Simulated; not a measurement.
# MnO2Ag, a composed functional: a self-consistent calculation at fixed positions

Program: an electronic-structure code (development build), plane waves with its own PAW datasets. The cell is a known structure type with other elements put in, at an estimated volume. It was generated, and needn't be a real material.

## Input

Lengths are in Å, energies in eV and positions fractional. Keys for the starting density, mixing and convergence are left out.

```yaml
crystal:
  lattice:
    - [3.04894094, 0.0, 0.0]
    - [-1.52447098, 2.64046527, 0.0]
    - [0.0, -1.76030612, 6.30216688]
  atoms:
    - { symbol: Mn, position: [0.5, 0.0, 0.5], spin: 4.5 }
    - { symbol: O, position: [0.1119, 0.2238, 0.3357] }
    - { symbol: O, position: [0.8881, 0.7762, 0.6643] }
    - { symbol: Ag, position: [0.0, 0.0, 0.0] }
kpoints:
  mp_grid: { grid: [7, 7, 3], shift: [0, 0, 0] }
magnetization:
  spin_polarized: true
scf:
  occupations: { method: fermi_dirac }
hamiltonian:
  pseudopotentials: { kind: paw }
  xc:
    exchange: pbe
    correlation: pbe
    exx: [{ coeff: 0.282, omega: 0.477 }, { coeff: 0.114 }]
basis:
  ecutwfc: 420
```

## Result

- Free energy: -12625.9318 eV per cell, -3156.4829 eV per atom (its zero depends on the PAW datasets)
- Energy extrapolated to zero smearing: -12625.9315 eV per cell
- Valence electrons: 46
- k-points at the start of the run: 44
- Spin: collinear
- Total spin moment of the cell: about 4.0 μB

Electrons near each atom are the smooth valence density's integral over a sphere (radii in Å: Mn 1.40, O 0.95, Ag 1.40). The spheres may overlap, only waves up to 11 Å⁻¹ are summed, and the values aren't ionic charges. The spin moments are the program's own, from other spheres that don't overlap.

| Atom | Electrons | Spin moment, μB |
|---|---|---|
| Mn 1 | 14.68 | 3.52 |
| O 2 | 5.72 | 0.01 |
| O 3 | 5.72 | 0.01 |
| Ag 4 | 18.08 | 0.00 |

Long-wave Fourier components of the smooth valence density, as its integral over the cell times exp(-iG·r), in electrons:

| h k l | d, Å | Re | Im |
|---|---|---|---|
| 0 0 1 | 6.302 | -2.16 | 0.00 |
| 0 0 2 | 3.151 | 19.2 | 0.00 |
| 0 1 -1 | 2.615 | 8.16 | 0.00 |
| 1 0 0 | 2.615 | 8.16 | 0.00 |
| 1 -1 0 | 2.615 | 8.16 | 0.00 |
| 0 1 0 | 2.543 | 21.5 | 0.00 |
| 1 0 -1 | 2.543 | 21.5 | 0.00 |
| 1 -1 1 | 2.543 | 21.5 | 0.00 |
| 0 1 -2 | 2.305 | 11.7 | 0.00 |
| 1 0 1 | 2.305 | 11.7 | 0.00 |
| 1 -1 -1 | 2.305 | 11.7 | 0.00 |
| 0 1 1 | 2.165 | -4.88 | 0.00 |
| 1 0 -2 | 2.165 | -5.02 | 0.00 |
| 1 -1 2 | 2.165 | -5.02 | 0.00 |

This state isn't known to be the ground state.
